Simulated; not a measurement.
# F2Pt2, r2SCANh: a self-consistent calculation at fixed positions

Program: an electronic-structure code (development build), plane waves with its own PAW datasets. The cell is a known structure type with other elements put in, at an estimated volume. It was generated, and needn't be a real material.

## Input

Lengths are in Å, energies in eV and positions fractional. Keys for the starting density, mixing and convergence are left out.

```yaml
crystal:
  lattice:
    - [3.406526, 0.0, 0.0]
    - [-1.703263, 2.950141, 0.0]
    - [0.0, 0.0, 4.674378]
  atoms:
    - { symbol: F, position: [0.3333, 0.6667, 0.25] }
    - { symbol: F, position: [0.6666, 0.3333, 0.75] }
    - { symbol: Pt, position: [0.0, 0.0, 0.0] }
    - { symbol: Pt, position: [0.0, 0.0, 0.5] }
kpoints:
  mp_grid: { grid: [4, 4, 3], shift: [0, 0, 0] }
magnetization:
  spin_polarized: false
scf:
  occupations: { method: fermi_dirac }
hamiltonian:
  pseudopotentials: { kind: paw }
  xc: r2scanh
basis:
  ecutwfc: 500
```

## Result

The hybrid ran on the mesh above. Its free energy and density were then corrected to a 6×6×4 mesh, by adding the change that an r2SCAN run showed between the two meshes.

- Free energy: -26680.3507 eV per cell, -6670.0877 eV per atom (its zero depends on the PAW datasets)
- Valence electrons: 50
- k-points at the start of the run: 14
- Spin: not polarised

Electrons near each atom are the smooth valence density's integral over a sphere (radii in Å: F 0.96, Pt 1.40). The spheres may overlap, only waves up to 11 Å⁻¹ are summed, and the values aren't ionic charges.

| Atom | Electrons |
|---|---|
| F 1 | 6.77 |
| F 2 | 6.77 |
| Pt 3 | 17.25 |
| Pt 4 | 17.25 |

Long-wave Fourier components of the smooth valence density, as its integral over the cell times exp(-iG·r), in electrons:

| h k l | d, Å | Re | Im |
|---|---|---|---|
| 0 1 0 | 2.950 | 16.1 | 0.00 |
| 1 0 0 | 2.950 | 16.1 | 0.00 |
| 1 -1 0 | 2.950 | 16.1 | 0.00 |
| 0 1 1 | 2.495 | 8.37 | 0.00 |
| 0 1 -1 | 2.495 | -8.37 | 0.00 |
| 1 0 1 | 2.495 | -8.37 | 0.00 |
| 1 0 -1 | 2.495 | 8.37 | 0.00 |
| 1 -1 1 | 2.495 | 8.37 | 0.00 |
| 1 -1 -1 | 2.495 | -8.37 | 0.00 |
| 0 0 2 | 2.337 | 7.31 | 0.00 |
| 0 1 2 | 1.832 | 14.6 | 0.00 |
| 0 1 -2 | 1.832 | 14.6 | 0.00 |
| 1 0 2 | 1.832 | 14.6 | 0.00 |
| 1 0 -2 | 1.832 | 14.6 | 0.00 |

This state isn't known to be the ground state.
